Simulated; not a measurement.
# Tl2MnGeHg4, PBE0: a self-consistent calculation at fixed positions

Program: an electronic-structure code (development build), plane waves with its own PAW datasets. The cell is a known structure type with other elements put in, at an estimated volume. It was generated, and needn't be a real material.

## Input

Lengths are in Å, energies in eV and positions fractional. Keys for the starting density, mixing and convergence are left out.

```yaml
crystal:
  lattice:
    - [-3.95932, 3.95932, 3.348776]
    - [3.95932, -3.95932, 3.348776]
    - [3.95932, 3.95932, -3.348776]
  atoms:
    - { symbol: Tl, position: [0.5, 0.0, 0.5] }
    - { symbol: Tl, position: [0.0, 0.5, 0.5] }
    - { symbol: Mn, position: [0.5, 0.5, 0.0] }
    - { symbol: Ge, position: [0.0, 0.0, 0.0] }
    - { symbol: Hg, position: [0.40113, 0.40113, 0.35148] }
    - { symbol: Hg, position: [0.59887, 0.95035, 0.0] }
    - { symbol: Hg, position: [0.04965, 0.04965, 0.64852] }
    - { symbol: Hg, position: [0.95035, 0.59887, 0.0] }
kpoints:
  mp_grid: { grid: [2, 2, 2], shift: [0, 0, 0] }
magnetization:
  spin_polarized: false
scf:
  occupations: { method: fermi_dirac }
hamiltonian:
  pseudopotentials: { kind: paw }
  xc: pbe0
basis:
  ecutwfc: 420
```

## Result

The hybrid ran on the mesh above. Its free energy and density were then corrected to a 4×4×3 mesh, by adding the change that a PBE run showed between the two meshes.

- Free energy: -86330.7018 eV per cell, -10791.3377 eV per atom (its zero depends on the PAW datasets)
- Valence electrons: 135
- k-points at the start of the run: 4
- Spin: not polarised

Electrons near each atom are the smooth valence density's integral over a sphere (radii in Å: Tl 1.40, Mn 1.40, Ge 1.40, Hg 1.40). The spheres may overlap, only waves up to 11 Å⁻¹ are summed, and the values aren't ionic charges.

| Atom | Electrons |
|---|---|
| Tl 1 | 11.21 |
| Tl 2 | 11.21 |
| Mn 3 | 14.04 |
| Ge 4 | 13.04 |
| Hg 5 | 18.62 |
| Hg 6 | 18.62 |
| Hg 7 | 18.62 |
| Hg 8 | 18.62 |

Long-wave Fourier components of the smooth valence density, as its integral over the cell times exp(-iG·r), in electrons:

| h k l | d, Å | Re | Im |
|---|---|---|---|
| 0 0 1 | 5.599 | 18.4 | 0.00 |
| 1 -1 0 | 5.599 | 18.4 | 0.00 |
| 0 1 0 | 5.114 | 3.63 | 0.00 |
| 0 1 -1 | 5.114 | 3.63 | 0.00 |
| 1 0 0 | 5.114 | 3.63 | 0.00 |
| 1 0 -1 | 5.114 | 3.63 | 0.00 |
| 1 -1 -1 | 3.959 | 4.68 | 0.00 |
| 1 -1 1 | 3.959 | 4.68 | 0.00 |
| 1 1 -1 | 3.349 | -15.1 | 0.00 |
| 0 1 1 | 3.131 | -2.88 | 36.7 |
| 0 1 -2 | 3.131 | -2.88 | 36.7 |
| 1 0 1 | 3.131 | -2.88 | 36.7 |
| 1 0 -2 | 3.131 | -2.88 | 36.7 |
| 1 -2 0 | 3.131 | -2.88 | 36.7 |

This state isn't known to be the ground state.
